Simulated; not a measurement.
# F6SiK2, r2SCANh: a self-consistent calculation at fixed positions

Program: an electronic-structure code (development build), plane waves with its own PAW datasets. The cell matches entry 2106022 of the Crystallography Open Database, at 1.040 times its volume per atom.

## Input

Lengths are in Å, energies in eV and positions fractional. Keys for the starting density, mixing and convergence are left out.

```yaml
crystal:
  lattice:
    - [0.0, 4.120509, 4.120509]
    - [4.120509, 0.0, 4.120509]
    - [4.120509, 4.120509, 0.0]
  atoms:
    - { symbol: F, position: [0.79325, 0.20675, 0.20675] }
    - { symbol: F, position: [0.20675, 0.79325, 0.20675] }
    - { symbol: F, position: [0.20675, 0.79325, 0.79325] }
    - { symbol: F, position: [0.79325, 0.20675, 0.79325] }
    - { symbol: F, position: [0.20675, 0.20675, 0.79325] }
    - { symbol: F, position: [0.79325, 0.79325, 0.20675] }
    - { symbol: Si, position: [0.0, 0.0, 0.0] }
    - { symbol: K, position: [0.25, 0.25, 0.25] }
    - { symbol: K, position: [0.75, 0.75, 0.75] }
kpoints:
  mp_grid: { grid: [2, 2, 2], shift: [0, 0, 0] }
magnetization:
  spin_polarized: false
scf:
  occupations: { method: fermi_dirac }
hamiltonian:
  pseudopotentials: { kind: paw }
  xc: r2scanh
basis:
  ecutwfc: 500
```

## Result

The hybrid ran on the mesh above. Its free energy and density were then corrected to a 4×4×4 mesh, by adding the change that an r2SCAN run showed between the two meshes.

- Free energy: -8594.7567 eV per cell, -954.9730 eV per atom (its zero depends on the PAW datasets)
- Valence electrons: 64
- k-points at the start of the run: 3
- Spin: not polarised

Electrons near each atom are the smooth valence density's integral over a sphere (radii in Å: F 0.96, Si 1.40, K 1.40). The spheres may overlap, only waves up to 11 Å⁻¹ are summed, and the values aren't ionic charges.

| Atom | Electrons |
|---|---|
| F 1 | 6.83 |
| F 2 | 6.83 |
| F 3 | 6.83 |
| F 4 | 6.83 |
| F 5 | 6.83 |
| F 6 | 6.83 |
| Si 7 | 7.72 |
| K 8 | 7.80 |
| K 9 | 7.80 |

Long-wave Fourier components of the smooth valence density, as its integral over the cell times exp(-iG·r), in electrons:

| h k l | d, Å | Re | Im |
|---|---|---|---|
| 0 0 1 | 4.758 | 12.4 | 0.00 |
| 0 1 0 | 4.758 | 12.4 | 0.00 |
| 1 0 0 | 4.758 | 12.4 | 0.00 |
| 1 1 1 | 4.758 | 12.4 | 0.00 |
| 0 1 1 | 4.120 | 3.32 | 0.00 |
| 1 0 1 | 4.120 | 3.32 | 0.00 |
| 1 1 0 | 4.120 | 3.32 | 0.00 |
| 0 1 -1 | 2.914 | 2.84 | 0.00 |
| 1 0 -1 | 2.914 | 2.84 | 0.00 |
| 1 1 2 | 2.914 | 2.84 | 0.00 |
| 1 -1 0 | 2.914 | 2.84 | 0.00 |
| 1 2 1 | 2.914 | 2.84 | 0.00 |
| 2 1 1 | 2.914 | 2.84 | 0.00 |
| 0 1 2 | 2.485 | -1.49 | 0.00 |

This state isn't known to be the ground state.
